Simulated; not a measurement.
# Bi4O4Br4, PBE: a self-consistent calculation at fixed positions

Program: an electronic-structure code (development build), plane waves with its own PAW datasets. The cell is strained, with displaced atoms. It was generated, and needn't be a real material.

## Input

Lengths are in Å, energies in eV and positions fractional. Keys for the starting density, mixing and convergence are left out.

```yaml
crystal:
  lattice:
    - [8.101047, 0.046153, -0.004878]
    - [0.023077, 3.998081, 0.027164]
    - [4.045492, 0.079104, 8.172422]
  atoms:
    - { symbol: Bi, position: [0.418063, 0.489407, 0.153486] }
    - { symbol: Bi, position: [0.920643, 0.506278, 0.153786] }
    - { symbol: Bi, position: [0.327437, 0.001041, 0.84368] }
    - { symbol: Bi, position: [0.827287, 0.99375, 0.841519] }
    - { symbol: O, position: [0.000423, 0.003092, 0.995401] }
    - { symbol: O, position: [0.495338, 0.991664, 0.006429] }
    - { symbol: O, position: [0.256708, 0.502025, 0.997809] }
    - { symbol: O, position: [0.75199, 0.503726, 0.000379] }
    - { symbol: Br, position: [0.175053, 0.504001, 0.65728] }
    - { symbol: Br, position: [0.671123, 0.508784, 0.656383] }
    - { symbol: Br, position: [0.069051, 0.005791, 0.354093] }
    - { symbol: Br, position: [0.577124, 0.995212, 0.352107] }
kpoints:
  mp_grid: { grid: [3, 5, 3], shift: [0.5, 0.5, 0.0] }
magnetization:
  spin_polarized: false
scf:
  occupations: { method: fermi_dirac }
  lower_state_search: "off"
hamiltonian:
  pseudopotentials: { kind: paw }
  xc: pbe
basis:
  ecutwfc: 420
```

## Result

- Free energy: -62992.0039 eV per cell, -5249.3337 eV per atom (its zero depends on the PAW datasets)
- Energy extrapolated to zero smearing: -62992.0039 eV per cell
- Valence electrons: 112
- k-points at the start of the run: 23
- Spin: not polarised

Electrons near each atom are the smooth valence density's integral over a sphere (radii in Å: Bi 1.40, O 0.95, Br 1.40). The spheres may overlap, only waves up to 11 Å⁻¹ are summed, and the values aren't ionic charges.

| Atom | Electrons |
|---|---|
| Bi 1 | 12.55 |
| Bi 2 | 12.52 |
| Bi 3 | 12.53 |
| Bi 4 | 12.52 |
| O 5 | 5.60 |
| O 6 | 5.61 |
| O 7 | 5.61 |
| O 8 | 5.60 |
| Br 9 | 6.05 |
| Br 10 | 6.05 |
| Br 11 | 6.04 |
| Br 12 | 6.04 |

Long-wave Fourier components of the smooth valence density, as its integral over the cell times exp(-iG·r), in electrons:

| h k l | d, Å | Re | Im |
|---|---|---|---|
| 0 0 1 | 8.174 | 38.6 | 0.78 |
| 1 0 0 | 7.262 | -0.08 | -0.15 |
| 1 0 1 | 7.255 | -0.08 | -0.38 |
| 1 0 -1 | 4.524 | -0.36 | -0.65 |
| 1 0 2 | 4.519 | -0.35 | 0.44 |
| 0 0 2 | 4.087 | -0.30 | 0.04 |
| 2 0 1 | 4.050 | -0.01 | 1.14 |
| 0 1 0 | 3.998 | 0.03 | 0.71 |
| 2 0 0 | 3.631 | -0.32 | 19.3 |
| 2 0 2 | 3.627 | 1.83 | -17.1 |
| 0 1 1 | 3.611 | -1.48 | 18.1 |
| 0 1 -1 | 3.572 | -0.04 | -17.6 |
| 1 1 1 | 3.526 | -0.02 | 0.66 |
| 1 1 0 | 3.508 | -0.86 | 0.57 |

This state isn't known to be the ground state.
